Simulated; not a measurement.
# Rh2Ba6, ωPBEh: a self-consistent calculation at fixed positions

Program: an electronic-structure code (development build), plane waves with its own PAW datasets. The cell is a known structure type with other elements put in, then strained and with its atoms displaced. It was generated, and needn't be a real material.

## Input

Lengths are in Å, energies in eV and positions fractional. Keys for the starting density, mixing and convergence are left out.

```yaml
crystal:
  lattice:
    - [0.012194, 5.018464, 0.010706]
    - [5.01008, 0.012194, -0.009476]
    - [2.530687, 2.493242, -10.318327]
  atoms:
    - { symbol: Rh, position: [0.097724, 0.124925, 0.767313] }
    - { symbol: Rh, position: [0.881703, 0.889342, 0.233523] }
    - { symbol: Ba, position: [0.518191, 0.004266, 0.998817] }
    - { symbol: Ba, position: [0.029201, 0.504482, 0.002329] }
    - { symbol: Ba, position: [0.749306, 0.266524, 0.489385] }
    - { symbol: Ba, position: [0.247165, 0.74124, 0.51717] }
    - { symbol: Ba, position: [0.625482, 0.629091, 0.747103] }
    - { symbol: Ba, position: [0.371848, 0.373623, 0.258732] }
kpoints:
  mp_grid: { grid: [3, 3, 1], shift: [0, 0, 0] }
magnetization:
  spin_polarized: false
scf:
  occupations: { method: fermi_dirac }
hamiltonian:
  pseudopotentials: { kind: paw }
  xc: wpbeh
basis:
  ecutwfc: 420
```

## Result

The hybrid ran on the mesh above. Its free energy and density were then corrected to a 4×4×2 mesh, by adding the change that a PBE run showed between the two meshes.

- Free energy: -48502.3819 eV per cell, -6062.7977 eV per atom (its zero depends on the PAW datasets)
- Valence electrons: 94
- k-points at the start of the run: 5
- Spin: not polarised

Electrons near each atom are the smooth valence density's integral over a sphere (radii in Å: Rh 1.40, Ba 1.40). The spheres may overlap, only waves up to 11 Å⁻¹ are summed, and the values aren't ionic charges.

| Atom | Electrons |
|---|---|
| Rh 1 | 16.06 |
| Rh 2 | 16.05 |
| Ba 3 | 7.45 |
| Ba 4 | 7.45 |
| Ba 5 | 7.46 |
| Ba 6 | 7.46 |
| Ba 7 | 7.46 |
| Ba 8 | 7.45 |

Long-wave Fourier components of the smooth valence density, as its integral over the cell times exp(-iG·r), in electrons:

| h k l | d, Å | Re | Im |
|---|---|---|---|
| 0 0 1 | 10.319 | 2.90 | 0.31 |
| 0 0 2 | 5.159 | -15.4 | -0.01 |
| 1 0 0 | 4.881 | 13.5 | 0.96 |
| 0 1 1 | 4.873 | 12.6 | -0.64 |
| 1 0 1 | 4.872 | 12.4 | 0.78 |
| 0 1 0 | 4.864 | 11.4 | -0.84 |
| 1 0 -1 | 4.063 | -7.69 | -1.04 |
| 0 1 2 | 4.057 | -6.59 | 0.59 |
| 1 0 2 | 4.046 | -10.7 | -1.74 |
| 0 1 -1 | 4.043 | -6.24 | 0.62 |
| 1 1 1 | 3.554 | 16.0 | 2.12 |
| 1 -1 0 | 3.537 | 15.7 | 3.56 |
| 0 0 3 | 3.440 | -6.25 | 0.42 |
| 1 1 0 | 3.361 | 3.39 | 1.38 |

This state isn't known to be the ground state.
